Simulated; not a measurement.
# CuO4Te4H6, PBE +U: a self-consistent calculation at fixed positions

Program: an electronic-structure code (development build), plane waves with its own PAW datasets. The cell is a known structure type with other elements put in, at an estimated volume. It was generated, and needn't be a real material.

## Input

Lengths are in Å, energies in eV and positions fractional. Keys for the starting density, mixing and convergence are left out.

```yaml
crystal:
  lattice:
    - [5.37566194, 0.0, 0.0]
    - [1.23303132, 6.70509827, 0.0]
    - [1.75568063, 1.16011101, 7.08596938]
  atoms:
    - { symbol: Cu, position: [0.0, 0.0, 0.0], spin: 1.0 }
    - { symbol: O, position: [0.3574, 0.2444, 0.112], spin: 0.0 }
    - { symbol: O, position: [0.6426, 0.7556, 0.888], spin: 0.0 }
    - { symbol: O, position: [0.3793, 0.7388, 0.6422], spin: 0.0 }
    - { symbol: O, position: [0.6207, 0.2612, 0.3578], spin: 0.0 }
    - { symbol: Te, position: [0.392, 0.8104, 0.8191], spin: 0.0 }
    - { symbol: Te, position: [0.608, 0.1896, 0.1809], spin: 0.0 }
    - { symbol: Te, position: [0.9878, 0.261, 0.7281], spin: 0.0 }
    - { symbol: Te, position: [0.0122, 0.739, 0.2719], spin: 0.0 }
    - { symbol: H, position: [0.125, 0.791, 0.375], spin: 0.0 }
    - { symbol: H, position: [0.875, 0.209, 0.625], spin: 0.0 }
    - { symbol: H, position: [0.123093, 0.574807, 0.225294], spin: 0.0 }
    - { symbol: H, position: [0.876907, 0.425193, 0.774706], spin: 0.0 }
    - { symbol: H, position: [0.211943, 0.289159, 0.647707], spin: 0.0 }
    - { symbol: H, position: [0.788057, 0.710841, 0.352293], spin: 0.0 }
kpoints:
  mp_grid: { grid: [4, 3, 3], shift: [0.0, 0.0, 0.5] }
magnetization:
  spin_polarized: true
scf:
  occupations: { method: gaussian, width: 0.0367 }
  lower_state_search: "off"
hamiltonian:
  pseudopotentials: { kind: paw }
  xc: pbe
  hubbard:
    projectors: all-electron-ortho-atomic
    sites:
      - { species: Cu, l: d, u_eff: 5.49 }
      - { species: O, l: p, u_eff: 2.16 }
basis:
  ecutwfc: 420
```

## Result

- Free energy: -36856.4214 eV per cell, -2457.0948 eV per atom (its zero depends on the PAW datasets)
- Energy extrapolated to zero smearing: -36856.4203 eV per cell
- Valence electrons: 113
- k-points at the start of the run: 19
- Spin: collinear
- Total spin moment of the cell: about 1.0 μB

Electrons near each atom are the smooth valence density's integral over a sphere (radii in Å: Cu 1.40, O 0.95, Te 1.40, H 0.66). The spheres may overlap, only waves up to 11 Å⁻¹ are summed, and the values aren't ionic charges. The spin moments are the program's own, from other spheres that don't overlap.

| Atom | Electrons | Spin moment, μB |
|---|---|---|
| Cu 1 | 18.91 | 0.02 |
| O 2 | 6.19 | 0.07 |
| O 3 | 6.19 | 0.07 |
| O 4 | 6.23 | 0.07 |
| O 5 | 6.23 | 0.07 |
| Te 6 | 17.35 | 0.01 |
| Te 7 | 17.35 | 0.01 |
| Te 8 | 15.61 | 0.00 |
| Te 9 | 15.61 | 0.00 |
| H 10 | 1.13 | 0.00 |
| H 11 | 1.13 | 0.00 |
| H 12 | 1.08 | 0.01 |
| H 13 | 1.08 | 0.01 |
| H 14 | 1.08 | 0.00 |
| H 15 | 1.08 | 0.00 |

Long-wave Fourier components of the smooth valence density, as its integral over the cell times exp(-iG·r), in electrons:

| h k l | d, Å | Re | Im |
|---|---|---|---|
| 0 0 1 | 7.086 | 25.8 | 0.00 |
| 0 1 0 | 6.617 | 24.4 | 0.00 |
| 0 1 1 | 5.280 | 13.1 | 0.00 |
| 1 0 0 | 5.170 | 10.5 | 0.00 |
| 1 0 1 | 4.668 | 16.6 | 0.00 |
| 0 1 -1 | 4.488 | 30.4 | 0.00 |
| 1 1 0 | 4.384 | 22.4 | 0.00 |
| 1 1 1 | 4.318 | 63.6 | 0.00 |
| 1 -1 0 | 3.821 | -6.23 | 0.00 |
| 1 0 -1 | 3.814 | -5.71 | 0.00 |
| 0 0 2 | 3.543 | -20.3 | 0.00 |
| 1 -1 1 | 3.453 | -22.8 | 0.00 |
| 0 1 2 | 3.357 | -9.52 | 0.00 |
| 1 1 -1 | 3.329 | -41.0 | 0.00 |

This state isn't known to be the ground state.
